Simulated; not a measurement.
# NdTl3, a composed functional: a self-consistent calculation at fixed positions

Program: an electronic-structure code (development build), plane waves with its own PAW datasets. The cell is a known structure type with other elements put in, at an estimated volume. It was generated, and needn't be a real material.

## Input

Lengths are in Å, energies in eV and positions fractional. Keys for the starting density, mixing and convergence are left out.

```yaml
crystal:
  lattice:
    - [4.79054, 0.0, 0.0]
    - [0.0, 4.79054, 0.0]
    - [0.0, 0.0, 4.79054]
  atoms:
    - { symbol: Nd, position: [0.0, 0.0, 0.0] }
    - { symbol: Tl, position: [0.0, 0.5, 0.5] }
    - { symbol: Tl, position: [0.5, 0.0, 0.5] }
    - { symbol: Tl, position: [0.5, 0.5, 0.0] }
kpoints:
  mp_grid: { grid: [4, 4, 4], shift: [0.0, 0.0, 0.0] }
magnetization:
  spin_polarized: false
scf:
  occupations: { method: gaussian, width: 0.1169 }
  lower_state_search: standard
hamiltonian:
  pseudopotentials: { kind: paw }
  xc: { exchange: r2scan, correlation: pbe }
basis:
  ecutwfc: 500
```

## Result

- Free energy: -41713.0665 eV per cell, -10428.2666 eV per atom (its zero depends on the PAW datasets)
- Energy extrapolated to zero smearing: -41712.9993 eV per cell
- Valence electrons: 53
- k-points at the start of the run: 36 (the crystal's symmetry wasn't imposed)
- Spin: not polarised

Electrons near each atom are the smooth valence density's integral over a sphere (radii in Å: Nd 1.40, Tl 1.40). The spheres may overlap, only waves up to 11 Å⁻¹ are summed, and the values aren't ionic charges.

| Atom | Electrons |
|---|---|
| Nd 1 | 11.51 |
| Tl 2 | 11.32 |
| Tl 3 | 11.32 |
| Tl 4 | 11.32 |

Long-wave Fourier components of the smooth valence density, as its integral over the cell times exp(-iG·r), in electrons:

| h k l | d, Å | Re | Im |
|---|---|---|---|
| 0 0 1 | 4.790 | 0.07 | 0.00 |
| 0 1 0 | 4.790 | 0.07 | 0.00 |
| 1 0 0 | 4.790 | 0.07 | 0.00 |
| 0 1 1 | 3.387 | -0.40 | 0.00 |
| 0 1 -1 | 3.387 | -0.40 | 0.00 |
| 1 0 1 | 3.387 | -0.40 | 0.00 |
| 1 0 -1 | 3.387 | -0.40 | 0.00 |
| 1 1 0 | 3.387 | -0.40 | 0.00 |
| 1 -1 0 | 3.387 | -0.40 | 0.00 |
| 1 1 1 | 2.766 | 24.7 | 0.00 |
| 1 1 -1 | 2.766 | 24.7 | 0.00 |
| 1 -1 1 | 2.766 | 24.7 | 0.00 |
| 1 -1 -1 | 2.766 | 24.7 | 0.00 |
| 0 0 2 | 2.395 | 20.2 | 0.00 |

This state isn't known to be the ground state.
